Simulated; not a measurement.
# Ni2H2, PBE: a self-consistent calculation at fixed positions

Program: an electronic-structure code (development build), plane waves with its own PAW datasets. The cell is a known structure type with other elements put in, then strained and with its atoms displaced. It was generated, and needn't be a real material.

## Input

Lengths are in Å, energies in eV and positions fractional. Keys for the starting density, mixing and convergence are left out.

```yaml
crystal:
  lattice:
    - [1.524907, 2.540715, 0.001988]
    - [-1.463403, 2.505205, -0.011911]
    - [0.018806, -0.007752, 4.086564]
  atoms:
    - { symbol: Ni, position: [0.030887, 0.025936, 0.025972] }
    - { symbol: Ni, position: [0.055641, 0.989068, 0.495535] }
    - { symbol: H, position: [0.32633, 0.34953, 0.232108] }
    - { symbol: H, position: [0.670538, 0.641016, 0.767454] }
kpoints:
  mp_grid: { grid: [7, 7, 5], shift: [0.0, 0.5, 0.0] }
magnetization:
  spin_polarized: false
scf:
  occupations: { method: fermi_dirac }
  lower_state_search: "off"
hamiltonian:
  pseudopotentials: { kind: paw }
  xc: pbe
basis:
  ecutwfc: 420
```

## Result

- Free energy: -11708.3292 eV per cell, -2927.0823 eV per atom (its zero depends on the PAW datasets)
- Energy extrapolated to zero smearing: -11708.2608 eV per cell
- Valence electrons: 38
- k-points at the start of the run: 123
- Spin: not polarised

Electrons near each atom are the smooth valence density's integral over a sphere (radii in Å: Ni 1.38, H 0.66). The spheres may overlap, only waves up to 11 Å⁻¹ are summed, and the values aren't ionic charges.

| Atom | Electrons |
|---|---|
| Ni 1 | 18.23 |
| Ni 2 | 18.14 |
| H 3 | 0.65 |
| H 4 | 0.60 |

Long-wave Fourier components of the smooth valence density, as its integral over the cell times exp(-iG·r), in electrons:

| h k l | d, Å | Re | Im |
|---|---|---|---|
| 0 0 1 | 4.086 | -0.03 | -2.92 |
| 1 0 0 | 2.598 | 23.7 | -6.79 |
| 0 1 0 | 2.544 | 24.0 | -1.20 |
| 1 1 0 | 2.522 | 23.0 | -7.81 |
| 1 0 1 | 2.199 | -0.98 | -0.42 |
| 1 0 -1 | 2.187 | 1.52 | 3.83 |
| 0 1 -1 | 2.169 | 0.63 | -0.42 |
| 1 1 -1 | 2.150 | -0.51 | 1.20 |
| 0 1 1 | 2.150 | -1.28 | -4.68 |
| 1 1 1 | 2.143 | -0.39 | -2.70 |
| 0 0 2 | 2.043 | 19.9 | -2.83 |
| 1 0 2 | 1.611 | 15.7 | -6.70 |
| 1 0 -2 | 1.601 | 16.5 | -2.22 |
| 0 1 -2 | 1.601 | 17.2 | 1.51 |

This state isn't known to be the ground state.
